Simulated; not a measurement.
# Au2Br6Cs2, a composed functional: a self-consistent calculation at fixed positions

Program: an electronic-structure code (development build), plane waves with its own PAW datasets. The cell is strained, with displaced atoms. It was generated, and needn't be a real material.

## Input

Lengths are in Å, energies in eV and positions fractional. Keys for the starting density, mixing and convergence are left out.

```yaml
crystal:
  lattice:
    - [-0.001289, 7.927554, -0.00353]
    - [7.935984, -0.001289, 0.003651]
    - [3.964687, 3.965705, -5.778277]
  atoms:
    - { symbol: Au, position: [0.000414, 0.009823, 0.003863] }
    - { symbol: Au, position: [0.512626, 0.510386, 0.985276] }
    - { symbol: Br, position: [0.210483, 0.217091, 0.012705] }
    - { symbol: Br, position: [0.225307, 0.779203, 0.991291] }
    - { symbol: Br, position: [0.777198, 0.781162, 0.993574] }
    - { symbol: Br, position: [0.758515, 0.218403, 0.015049] }
    - { symbol: Br, position: [0.729041, 0.694011, 0.566684] }
    - { symbol: Br, position: [0.288781, 0.29343, 0.424609] }
    - { symbol: Cs, position: [0.752441, 0.263892, 0.498355] }
    - { symbol: Cs, position: [0.254711, 0.765865, 0.47168] }
kpoints:
  mp_grid: { grid: [3, 3, 3], shift: [0.0, 0.0, 0.5] }
magnetization:
  spin_polarized: false
scf:
  occupations: { method: fermi_dirac }
  lower_state_search: "off"
hamiltonian:
  pseudopotentials: { kind: paw }
  xc: { exchange: r2scan, correlation: pbesol }
basis:
  ecutwfc: 500
```

## Result

- Free energy: -54551.8727 eV per cell, -5455.1873 eV per atom (its zero depends on the PAW datasets)
- Energy extrapolated to zero smearing: -54551.8694 eV per cell
- Valence electrons: 98
- k-points at the start of the run: 14
- Spin: not polarised

Electrons near each atom are the smooth valence density's integral over a sphere (radii in Å: Au 1.40, Br 1.40, Cs 1.40). The spheres may overlap, only waves up to 11 Å⁻¹ are summed, and the values aren't ionic charges.

| Atom | Electrons |
|---|---|
| Au 1 | 17.80 |
| Au 2 | 17.74 |
| Br 3 | 6.16 |
| Br 4 | 6.07 |
| Br 5 | 6.07 |
| Br 6 | 6.09 |
| Br 7 | 6.17 |
| Br 8 | 6.11 |
| Cs 9 | 6.67 |
| Cs 10 | 6.67 |

Long-wave Fourier components of the smooth valence density, as its integral over the cell times exp(-iG·r), in electrons:

| h k l | d, Å | Re | Im |
|---|---|---|---|
| 0 1 0 | 6.545 | 0.97 | -0.05 |
| 1 0 1 | 6.540 | -0.30 | -0.54 |
| 0 1 1 | 6.539 | 2.37 | -2.01 |
| 1 0 0 | 6.535 | 1.35 | 1.58 |
| 0 0 1 | 5.778 | 32.2 | -0.80 |
| 1 -1 0 | 5.609 | 31.4 | -1.29 |
| 1 1 1 | 5.608 | 31.6 | -1.72 |
| 1 -1 1 | 4.027 | 30.8 | 3.58 |
| 1 1 0 | 4.024 | 30.6 | -3.79 |
| 1 1 2 | 4.024 | 29.8 | -0.54 |
| 1 -1 -1 | 4.022 | 29.6 | 0.38 |
| 0 2 1 | 3.968 | 29.4 | -2.47 |
| 2 0 1 | 3.964 | 29.7 | -2.74 |
| 0 1 -1 | 3.467 | 8.14 | 1.89 |

This state isn't known to be the ground state.
